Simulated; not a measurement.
# Sr2Ir4, PBE: a self-consistent calculation at fixed positions

Program: an electronic-structure code (development build), plane waves with its own PAW datasets. The cell is a known structure type with other elements put in, at an estimated volume. It was generated, and needn't be a real material.

## Input

Lengths are in Å, energies in eV and positions fractional. Keys for the starting density, mixing and convergence are left out.

```yaml
crystal:
  lattice:
    - [0.0, 5.14682, 0.0]
    - [4.519198, -2.57341, 0.0]
    - [0.0, 0.0, -5.102719]
  atoms:
    - { symbol: Sr, position: [0.22, 0.0, 0.75] }
    - { symbol: Sr, position: [0.78, 0.0, 0.25] }
    - { symbol: Ir, position: [0.887, 0.334, 0.75] }
    - { symbol: Ir, position: [0.113, 0.666, 0.25] }
    - { symbol: Ir, position: [0.447, 0.334, 0.25] }
    - { symbol: Ir, position: [0.553, 0.666, 0.75] }
kpoints:
  mp_grid: { grid: [4, 4, 4], shift: [0.0, 0.0, 0.0] }
magnetization:
  spin_polarized: false
scf:
  occupations: { method: cold, width: 0.0366 }
  lower_state_search: "off"
hamiltonian:
  pseudopotentials: { kind: paw }
  xc: pbe
basis:
  ecutwfc: 420
```

## Result

- Free energy: -54824.6966 eV per cell, -9137.4494 eV per atom (its zero depends on the PAW datasets)
- Energy extrapolated to zero smearing: -54824.6964 eV per cell
- Valence electrons: 88
- k-points at the start of the run: 21
- Spin: not polarised

Electrons near each atom are the smooth valence density's integral over a sphere (radii in Å: Sr 1.40, Ir 1.40). The spheres may overlap, only waves up to 11 Å⁻¹ are summed, and the values aren't ionic charges.

| Atom | Electrons |
|---|---|
| Sr 1 | 8.38 |
| Sr 2 | 8.38 |
| Ir 3 | 15.73 |
| Ir 4 | 15.73 |
| Ir 5 | 15.73 |
| Ir 6 | 15.73 |

Long-wave Fourier components of the smooth valence density, as its integral over the cell times exp(-iG·r), in electrons:

| h k l | d, Å | Re | Im |
|---|---|---|---|
| 0 1 0 | 4.519 | -13.1 | 0.00 |
| 1 0 0 | 4.473 | -2.39 | 0.00 |
| 1 -1 0 | 4.473 | -2.39 | 0.00 |
| 1 0 1 | 3.363 | -11.2 | 0.00 |
| 1 0 -1 | 3.363 | 11.2 | 0.00 |
| 1 -1 1 | 3.363 | -11.2 | 0.00 |
| 1 -1 -1 | 3.363 | 11.2 | 0.00 |
| 1 1 0 | 2.600 | 7.74 | 0.00 |
| 1 -2 0 | 2.600 | 7.74 | 0.00 |
| 2 -1 0 | 2.573 | -38.1 | 0.00 |
| 0 0 2 | 2.551 | -40.5 | 0.00 |
| 1 1 1 | 2.317 | 34.7 | 0.00 |
| 1 1 -1 | 2.317 | -34.7 | 0.00 |
| 1 -2 1 | 2.317 | 34.7 | 0.00 |

This state isn't known to be the ground state.
